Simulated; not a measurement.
# SrCl2, r2SCAN: a self-consistent calculation at fixed positions

Program: an electronic-structure code (development build), plane waves with its own PAW datasets. The cell matches entry 1541509 of the Crystallography Open Database, at 1.005 times its volume per atom.

## Input

Lengths are in Å, energies in eV and positions fractional. Keys for the starting density, mixing and convergence are left out.

```yaml
crystal:
  lattice:
    - [0.0, 3.49166039, 3.49166039]
    - [3.49166039, 0.0, 3.49166039]
    - [3.49166039, 3.49166039, 0.0]
  atoms:
    - { symbol: Sr, position: [0.0, 0.0, 0.0] }
    - { symbol: Cl, position: [0.25, 0.25, 0.25] }
    - { symbol: Cl, position: [0.75, 0.75, 0.75] }
kpoints:
  mp_grid: { grid: [5, 5, 5], shift: [0.0, 0.0, 0.0] }
magnetization:
  spin_polarized: false
scf:
  occupations: { method: fermi_dirac }
  lower_state_search: "off"
hamiltonian:
  pseudopotentials: { kind: paw }
  xc: r2scan
basis:
  ecutwfc: 500
```

## Result

- Free energy: -5730.7157 eV per cell, -1910.2386 eV per atom (its zero depends on the PAW datasets)
- Energy extrapolated to zero smearing: -5730.7157 eV per cell
- Valence electrons: 24
- k-points at the start of the run: 10
- Spin: not polarised

Electrons near each atom are the smooth valence density's integral over a sphere (radii in Å: Sr 1.40, Cl 1.28). The spheres may overlap, only waves up to 11 Å⁻¹ are summed, and the values aren't ionic charges.

| Atom | Electrons |
|---|---|
| Sr 1 | 7.95 |
| Cl 2 | 6.28 |
| Cl 3 | 6.28 |

Long-wave Fourier components of the smooth valence density, as its integral over the cell times exp(-iG·r), in electrons:

| h k l | d, Å | Re | Im |
|---|---|---|---|
| 0 0 1 | 4.032 | 6.10 | 0.00 |
| 0 1 0 | 4.032 | 6.10 | 0.00 |
| 1 0 0 | 4.032 | 6.10 | 0.00 |
| 1 1 1 | 4.032 | 6.10 | 0.00 |
| 0 1 1 | 3.492 | -3.21 | 0.00 |
| 1 0 1 | 3.492 | -3.21 | 0.00 |
| 1 1 0 | 3.492 | -3.21 | 0.00 |
| 1 2 1 | 2.469 | 8.57 | 0.00 |
| 2 1 1 | 2.469 | 8.57 | 0.00 |
| 0 1 -1 | 2.469 | 8.57 | 0.00 |
| 1 0 -1 | 2.469 | 8.57 | 0.00 |
| 1 1 2 | 2.469 | 8.57 | 0.00 |
| 1 -1 0 | 2.469 | 8.57 | 0.00 |
| 0 1 2 | 2.106 | 2.62 | 0.00 |

This state isn't known to be the ground state.
